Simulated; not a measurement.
# Fe2Se2, PBE +U: a self-consistent calculation at fixed positions

Program: an electronic-structure code (development build), plane waves with its own PAW datasets. The cell is a known structure type with other elements put in, at an estimated volume. It was generated, and needn't be a real material.

## Input

Lengths are in Å, energies in eV and positions fractional. Keys for the starting density, mixing and convergence are left out.

```yaml
crystal:
  lattice:
    - [2.93684177, 2.93684177, 0.0]
    - [-2.93684177, 2.93684177, 0.0]
    - [0.0, 0.0, 5.87368354]
  atoms:
    - { symbol: Fe, position: [0.0, 0.0, 0.0], spin: 4.0 }
    - { symbol: Fe, position: [0.5, 0.5, 0.5], spin: -4.0 }
    - { symbol: Se, position: [0.5, 0.0, 0.25] }
    - { symbol: Se, position: [0.0, 0.5, 0.75] }
kpoints:
  mp_grid: { grid: [4, 4, 3], shift: [0.5, 0.5, 0.0] }
magnetization:
  spin_polarized: true
scf:
  occupations: { method: fermi_dirac }
hamiltonian:
  pseudopotentials: { kind: paw }
  xc: pbe
  hubbard:
    projectors: all-electron-ortho-atomic
    sites: [{ species: Fe, l: d, u_eff: 2.94 }]
basis:
  ecutwfc: 420
```

## Result

- Free energy: -19897.3727 eV per cell, -4974.3432 eV per atom (its zero depends on the PAW datasets)
- Energy extrapolated to zero smearing: -19897.3726 eV per cell
- Valence electrons: 64
- k-points at the start of the run: 24 (the crystal's symmetry wasn't imposed)
- Spin: collinear
- Total spin moment of the cell: about 0.0 μB

Electrons near each atom are the smooth valence density's integral over a sphere (radii in Å: Fe 1.40, Se 1.40). The spheres may overlap, only waves up to 11 Å⁻¹ are summed, and the values aren't ionic charges. The spin moments are the program's own, from other spheres that don't overlap.

| Atom | Electrons | Spin moment, μB |
|---|---|---|
| Fe 1 | 15.12 | 3.45 |
| Fe 2 | 15.12 | -3.45 |
| Se 3 | 15.15 | 0.00 |
| Se 4 | 15.15 | 0.00 |

Long-wave Fourier components of the smooth valence density, as the integral over the cell of the density times exp(-iG·r), in electrons:

| h k l | d, Å | Re | Im |
|---|---|---|---|
| 0 1 1 | 3.391 | 24.0 | -23.5 |
| 0 1 -1 | 3.391 | 24.0 | 23.5 |
| 1 0 1 | 3.391 | 24.0 | 23.5 |
| 1 0 -1 | 3.391 | 24.0 | -23.5 |
| 0 0 2 | 2.937 | 0.78 | 0.00 |
| 1 1 0 | 2.937 | 0.94 | 0.00 |
| 1 -1 0 | 2.937 | 0.94 | 0.00 |
| 1 1 1 | 2.627 | 0.13 | 0.00 |
| 1 1 -1 | 2.627 | 0.13 | 0.00 |
| 1 -1 1 | 2.627 | -0.13 | 0.00 |
| 1 -1 -1 | 2.627 | -0.13 | 0.00 |
| 0 2 0 | 2.077 | 33.7 | 0.00 |
| 1 1 2 | 2.077 | 33.5 | 0.00 |
| 1 1 -2 | 2.077 | 33.5 | 0.00 |

This state isn't known to be the ground state.
